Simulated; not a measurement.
# Pt2Sb2MnHf, r2SCAN: a self-consistent calculation at fixed positions

Program: an electronic-structure code (development build), plane waves with its own PAW datasets. The cell is a crystal's, with a point defect. It was generated, and needn't be a real material.

## Input

Lengths are in Å, energies in eV and positions fractional. Keys for the starting density, mixing and convergence are left out.

```yaml
crystal:
  lattice:
    - [-3.127982, -0.051757, 3.100274]
    - [3.31555, -0.000642, 3.287842]
    - [0.051115, 6.449987, -0.052399]
  atoms:
    - { symbol: Pt, position: [0.050159, 0.520309, 0.261225] }
    - { symbol: Pt, position: [0.533688, 0.019679, 0.789058] }
    - { symbol: Sb, position: [0.980311, 0.993864, 0.00625] }
    - { symbol: Sb, position: [0.509303, 0.501982, 0.476067] }
    - { symbol: Mn, position: [0.985967, 0.978924, 0.490847] }
    - { symbol: Hf, position: [0.454622, 0.507133, 0.994562] }
kpoints:
  mp_grid: { grid: [4, 4, 3], shift: [0.5, 0.5, 0.0] }
magnetization:
  spin_polarized: false
scf:
  occupations: { method: fermi_dirac, width: 0.0624 }
  lower_state_search: "off"
hamiltonian:
  pseudopotentials: { kind: paw }
  xc: r2scan
basis:
  ecutwfc: 500
```

## Result

- Free energy: -57708.1011 eV per cell, -9618.0168 eV per atom (its zero depends on the PAW datasets)
- Energy extrapolated to zero smearing: -57708.0617 eV per cell
- Valence electrons: 107
- k-points at the start of the run: 24
- Spin: not polarised

Electrons near each atom are the smooth valence density's integral over a sphere (radii in Å: Pt 1.40, Sb 1.40, Mn 1.40, Hf 1.40). The spheres may overlap, only waves up to 11 Å⁻¹ are summed, and the values aren't ionic charges.

| Atom | Electrons |
|---|---|
| Pt 1 | 17.32 |
| Pt 2 | 17.23 |
| Sb 3 | 13.30 |
| Sb 4 | 13.20 |
| Mn 5 | 14.04 |
| Hf 6 | 23.98 |

Long-wave Fourier components of the smooth valence density, as its integral over the cell times exp(-iG·r), in electrons:

| h k l | d, Å | Re | Im |
|---|---|---|---|
| 0 0 1 | 6.449 | 12.6 | -2.89 |
| 0 1 0 | 4.669 | -8.86 | 3.27 |
| 1 0 0 | 4.403 | -8.26 | -4.21 |
| 0 1 -1 | 3.783 | -9.73 | -26.1 |
| 0 1 1 | 3.781 | -3.09 | 24.3 |
| 1 0 -1 | 3.676 | -7.48 | 19.5 |
| 1 0 1 | 3.598 | -19.9 | -28.9 |
| 0 0 2 | 3.224 | 25.5 | 11.6 |
| 1 -1 0 | 3.217 | 23.7 | 8.96 |
| 1 1 0 | 3.190 | 25.3 | 16.2 |
| 1 -1 -1 | 2.898 | 3.26 | 8.67 |
| 1 1 -1 | 2.879 | 3.59 | 6.11 |
| 1 -1 1 | 2.860 | 4.88 | 5.61 |
| 1 1 1 | 2.840 | 5.79 | 2.52 |

This state isn't known to be the ground state.
